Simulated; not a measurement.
# TmB2Co3, PBE: a self-consistent calculation at fixed positions

Program: an electronic-structure code (development build), plane waves with its own PAW datasets. The cell is disordered. It was generated, and needn't be a real material.

## Input

Lengths are in Å, energies in eV and positions fractional. Keys for the starting density, mixing and convergence are left out.

```yaml
crystal:
  lattice:
    - [4.16403, 0.572319, 0.042725]
    - [0.484703, 5.046817, -0.379512]
    - [-0.519617, -0.436739, 3.518377]
  atoms:
    - { symbol: Tm, position: [0.507763, 0.051739, 0.858126] }
    - { symbol: B, position: [0.229482, 0.799846, 0.151678] }
    - { symbol: B, position: [0.867, 0.861024, 0.369628] }
    - { symbol: Co, position: [0.031796, 0.20119, 0.322246] }
    - { symbol: Co, position: [0.301545, 0.554647, 0.549984] }
    - { symbol: Co, position: [0.664211, 0.541367, 0.088808] }
kpoints:
  mp_grid: { grid: [5, 4, 5], shift: [0.5, 0.0, 0.5] }
magnetization:
  spin_polarized: false
scf:
  occupations: { method: methfessel_paxton, width: 0.0206 }
  lower_state_search: "off"
hamiltonian:
  pseudopotentials: { kind: paw }
  xc: pbe
basis:
  ecutwfc: 420
```

## Result

- Free energy: -28599.3020 eV per cell, -4766.5503 eV per atom (its zero depends on the PAW datasets)
- Energy extrapolated to zero smearing: -28599.3018 eV per cell
- Valence electrons: 80
- k-points at the start of the run: 51
- Spin: not polarised

Electrons near each atom are the smooth valence density's integral over a sphere (radii in Å: Tm 1.40, B 1.15, Co 1.39). The spheres may overlap, only waves up to 11 Å⁻¹ are summed, and the values aren't ionic charges.

| Atom | Electrons |
|---|---|
| Tm 1 | 21.30 |
| B 2 | 3.12 |
| B 3 | 3.03 |
| Co 4 | 17.15 |
| Co 5 | 17.01 |
| Co 6 | 17.16 |

Long-wave Fourier components of the smooth valence density, as the integral over the cell of the density times exp(-iG·r), in electrons:

| h k l | d, Å | Re | Im |
|---|---|---|---|
| 0 1 0 | 4.868 | -3.49 | -7.76 |
| 1 0 0 | 4.068 | -14.6 | -3.71 |
| 1 1 0 | 3.492 | -0.94 | -8.24 |
| 0 0 1 | 3.484 | 3.25 | -4.50 |
| 0 1 -1 | 3.112 | 13.1 | -9.25 |
| 1 -1 0 | 2.848 | -0.05 | 9.74 |
| 1 0 -1 | 2.800 | -22.8 | 40.9 |
| 1 1 -1 | 2.797 | 10.6 | 1.23 |
| 0 1 1 | 2.619 | 3.10 | 10.1 |
| 1 0 1 | 2.516 | -9.94 | -0.69 |
| 0 2 0 | 2.434 | 19.2 | -26.0 |
| 1 2 0 | 2.307 | -29.3 | 10.2 |
| 1 -1 1 | 2.239 | -0.65 | -40.6 |
| 1 1 1 | 2.231 | -31.6 | -19.7 |

This state isn't known to be the ground state. Spin polarisation was switched off, and a magnetic state may lie much lower.
